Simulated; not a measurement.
# PaNa3F8, r2SCAN: a self-consistent calculation at fixed positions

Program: an electronic-structure code (development build), plane waves with its own PAW datasets. The cell is disordered. It was generated, and needn't be a real material.

## Input

Lengths are in Å, energies in eV and positions fractional. Keys for the starting density, mixing and convergence are left out.

```yaml
crystal:
  lattice:
    - [5.185316, -0.759677, 0.580138]
    - [0.006284, 6.006161, 0.261852]
    - [1.62009, -0.169263, 5.478]
  atoms:
    - { symbol: Pa, position: [0.862407, 0.72964, 0.320791] }
    - { symbol: Na, position: [0.929564, 0.202722, 0.007212] }
    - { symbol: Na, position: [0.253536, 0.890202, 0.617759] }
    - { symbol: Na, position: [0.752009, 0.219662, 0.574494] }
    - { symbol: F, position: [0.178133, 0.433383, 0.625201] }
    - { symbol: F, position: [0.78693, 0.778206, 0.90381] }
    - { symbol: F, position: [0.157437, 0.575136, 0.897837] }
    - { symbol: F, position: [0.198568, 0.120482, 0.237234] }
    - { symbol: F, position: [0.470794, 0.205781, 0.318347] }
    - { symbol: F, position: [0.427228, 0.473696, 0.31636] }
    - { symbol: F, position: [0.677043, 0.505588, 0.023255] }
    - { symbol: F, position: [0.89618, 0.56064, 0.724727] }
kpoints:
  mp_grid: { grid: [4, 3, 4], shift: [0.5, 0.5, 0.0] }
magnetization:
  spin_polarized: false
scf:
  occupations: { method: gaussian, width: 0.0219 }
  lower_state_search: "off"
hamiltonian:
  pseudopotentials: { kind: paw }
  xc: r2scan
basis:
  ecutwfc: 500
```

## Result

- Free energy: -24584.3696 eV per cell, -2048.6975 eV per atom (its zero depends on the PAW datasets)
- Energy extrapolated to zero smearing: -24584.3673 eV per cell
- Valence electrons: 96
- k-points at the start of the run: 24
- Spin: not polarised

Electrons near each atom are the smooth valence density's integral over a sphere (radii in Å: Pa 1.40, Na 1.40, F 0.96). The spheres may overlap, only waves up to 11 Å⁻¹ are summed, and the values aren't ionic charges.

| Atom | Electrons |
|---|---|
| Pa 1 | 9.51 |
| Na 2 | 8.37 |
| Na 3 | 8.36 |
| Na 4 | 8.29 |
| F 5 | 6.74 |
| F 6 | 6.78 |
| F 7 | 6.73 |
| F 8 | 6.70 |
| F 9 | 6.79 |
| F 10 | 6.69 |
| F 11 | 6.77 |
| F 12 | 6.83 |

Long-wave Fourier components of the smooth valence density, as its integral over the cell times exp(-iG·r), in electrons:

| h k l | d, Å | Re | Im |
|---|---|---|---|
| 0 1 0 | 5.939 | -14.4 | -3.60 |
| 0 0 1 | 5.252 | -2.06 | -0.21 |
| 1 0 0 | 4.800 | 12.1 | 4.16 |
| 1 0 1 | 4.546 | 6.72 | 24.5 |
| 0 1 1 | 4.084 | -15.8 | -2.46 |
| 1 -1 0 | 4.053 | 2.61 | -10.8 |
| 0 1 -1 | 3.800 | 4.80 | 11.3 |
| 1 -1 1 | 3.766 | 0.09 | -16.3 |
| 1 1 0 | 3.478 | -3.15 | 2.30 |
| 1 1 1 | 3.471 | -0.28 | -10.1 |
| 1 0 -1 | 3.003 | 10.4 | -3.80 |
| 0 2 0 | 2.969 | -3.19 | -9.98 |
| 1 -1 -1 | 2.843 | 16.1 | 26.0 |
| 1 0 2 | 2.818 | -0.92 | 8.05 |

This state isn't known to be the ground state.
